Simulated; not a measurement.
# SmP, LDA +U: a self-consistent calculation at fixed positions

Program: an electronic-structure code (development build), plane waves with its own PAW datasets. The cell is a known structure type with other elements put in, at an estimated volume. It was generated, and needn't be a real material.

## Input

Lengths are in Å, energies in eV and positions fractional. Keys for the starting density, mixing and convergence are left out.

```yaml
crystal:
  lattice:
    - [0.0, 2.8236679, 2.8236679]
    - [2.8236679, 0.0, 2.8236679]
    - [2.8236679, 2.8236679, 0.0]
  atoms:
    - { symbol: Sm, position: [0.0, 0.0, 0.0], spin: 5.0 }
    - { symbol: P, position: [0.5, 0.5, 0.5] }
kpoints:
  mp_grid: { grid: [6, 6, 6], shift: [0.0, 0.0, 0.0] }
magnetization:
  spin_polarized: true
scf:
  occupations: { method: fermi_dirac, width: 0.0447 }
hamiltonian:
  pseudopotentials: { kind: paw }
  xc: lda
  hubbard:
    projectors: all-electron-ortho-atomic
    sites: [{ species: Sm, l: f, u_eff: 6.92 }]
basis:
  ecutwfc: 420
```

## Result

- Free energy: -8775.7779 eV per cell, -4387.8889 eV per atom (its zero depends on the PAW datasets)
- Energy extrapolated to zero smearing: -8775.7761 eV per cell
- Valence electrons: 21
- k-points at the start of the run: 112 (the crystal's symmetry wasn't imposed)
- Spin: collinear
- Total spin moment of the cell: about 5.0 μB

Electrons near each atom are the smooth valence density's integral over a sphere (radii in Å: Sm 1.40, P 1.39). The spheres may overlap, only waves up to 11 Å⁻¹ are summed, and the values aren't ionic charges. The spin moments are the program's own, from other spheres that don't overlap.

| Atom | Electrons | Spin moment, μB |
|---|---|---|
| Sm 1 | 13.69 | 5.00 |
| P 2 | 4.66 | -0.09 |

Eigenvalues of the Hubbard occupation matrices (spin up; spin down):

- Sm 1 4f: 0.03 0.03 1.00 1.00 1.00 1.00 1.00; 0.00 0.00 0.00 0.00 0.01 0.01 0.01

Long-wave Fourier components of the smooth valence density, as its integral over the cell times exp(-iG·r), in electrons:

| h k l | d, Å | Re | Im |
|---|---|---|---|
| 0 0 1 | 3.260 | 7.08 | 0.00 |
| 0 1 0 | 3.260 | 7.08 | 0.00 |
| 1 0 0 | 3.260 | 7.08 | 0.00 |
| 1 1 1 | 3.260 | 7.08 | 0.00 |
| 0 1 1 | 2.824 | 9.64 | 0.00 |
| 1 0 1 | 2.824 | 9.64 | 0.00 |
| 1 1 0 | 2.824 | 9.65 | 0.00 |
| 0 1 -1 | 1.997 | 5.29 | 0.00 |
| 1 0 -1 | 1.997 | 5.29 | 0.00 |
| 1 1 2 | 1.997 | 5.30 | 0.00 |
| 1 2 1 | 1.997 | 5.29 | 0.00 |
| 1 -1 0 | 1.997 | 5.30 | 0.00 |
| 2 1 1 | 1.997 | 5.29 | 0.00 |
| 0 1 2 | 1.703 | 3.68 | 0.00 |

This state isn't known to be the ground state. An open f shell has many self-consistent states, and a run often ends in a higher one.
